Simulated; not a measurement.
# Tl2HgGeB4, PBEsol: a self-consistent calculation at fixed positions

Program: an electronic-structure code (development build), plane waves with its own PAW datasets. The cell is a known structure type with other elements put in, then strained and with its atoms displaced. It was generated, and needn't be a real material.

## Input

Lengths are in Å, energies in eV and positions fractional. Keys for the starting density, mixing and convergence are left out.

```yaml
crystal:
  lattice:
    - [-3.379037, 3.474901, 2.886624]
    - [3.3497, -3.395471, 2.758026]
    - [3.428006, 3.44444, -2.792712]
  atoms:
    - { symbol: Tl, position: [0.473568, 0.998929, 0.509381] }
    - { symbol: Tl, position: [0.992681, 0.496561, 0.464761] }
    - { symbol: Hg, position: [0.520394, 0.520078, 0.979738] }
    - { symbol: Ge, position: [0.977738, 0.982815, 0.99719] }
    - { symbol: B, position: [0.409402, 0.431072, 0.335837] }
    - { symbol: B, position: [0.567646, 0.921664, 0.960056] }
    - { symbol: B, position: [0.993363, 0.021236, 0.636706] }
    - { symbol: B, position: [0.964075, 0.577643, 0.018458] }
kpoints:
  mp_grid: { grid: [4, 4, 4], shift: [0.5, 0.5, 0.0] }
magnetization:
  spin_polarized: false
scf:
  occupations: { method: cold, width: 0.1418 }
  lower_state_search: "off"
hamiltonian:
  pseudopotentials: { kind: paw }
  xc: pbesol
basis:
  ecutwfc: 420
```

## Result

- Free energy: -41110.1338 eV per cell, -5138.7667 eV per atom (its zero depends on the PAW datasets)
- Energy extrapolated to zero smearing: -41110.1273 eV per cell
- Valence electrons: 72
- k-points at the start of the run: 32
- Spin: not polarised

Electrons near each atom are the smooth valence density's integral over a sphere (radii in Å: Tl 1.40, Hg 1.40, Ge 1.40, B 1.15). The spheres may overlap, only waves up to 11 Å⁻¹ are summed, and the values aren't ionic charges.

| Atom | Electrons |
|---|---|
| Tl 1 | 11.36 |
| Tl 2 | 11.34 |
| Hg 3 | 18.90 |
| Ge 4 | 13.30 |
| B 5 | 2.31 |
| B 6 | 2.49 |
| B 7 | 2.31 |
| B 8 | 2.34 |

Long-wave Fourier components of the smooth valence density, as its integral over the cell times exp(-iG·r), in electrons:

| h k l | d, Å | Re | Im |
|---|---|---|---|
| 0 0 1 | 4.876 | 10.3 | 0.78 |
| 1 -1 0 | 4.806 | 9.84 | -0.48 |
| 1 0 0 | 4.433 | -3.71 | 2.76 |
| 1 0 -1 | 4.359 | -3.06 | 8.53 |
| 0 1 -1 | 4.314 | -3.68 | 1.26 |
| 0 1 0 | 4.314 | -3.97 | 3.81 |
| 1 -1 1 | 3.458 | 35.2 | 4.60 |
| 1 -1 -1 | 3.389 | 35.6 | -1.27 |
| 1 1 -1 | 2.821 | 28.5 | -2.15 |
| 1 0 1 | 2.739 | -3.02 | 2.60 |
| 2 -1 0 | 2.725 | -2.80 | 2.27 |
| 0 1 -2 | 2.693 | -0.85 | 10.3 |
| 0 1 1 | 2.693 | -2.99 | 6.08 |
| 2 -1 -1 | 2.691 | -1.65 | -2.09 |

This state isn't known to be the ground state.
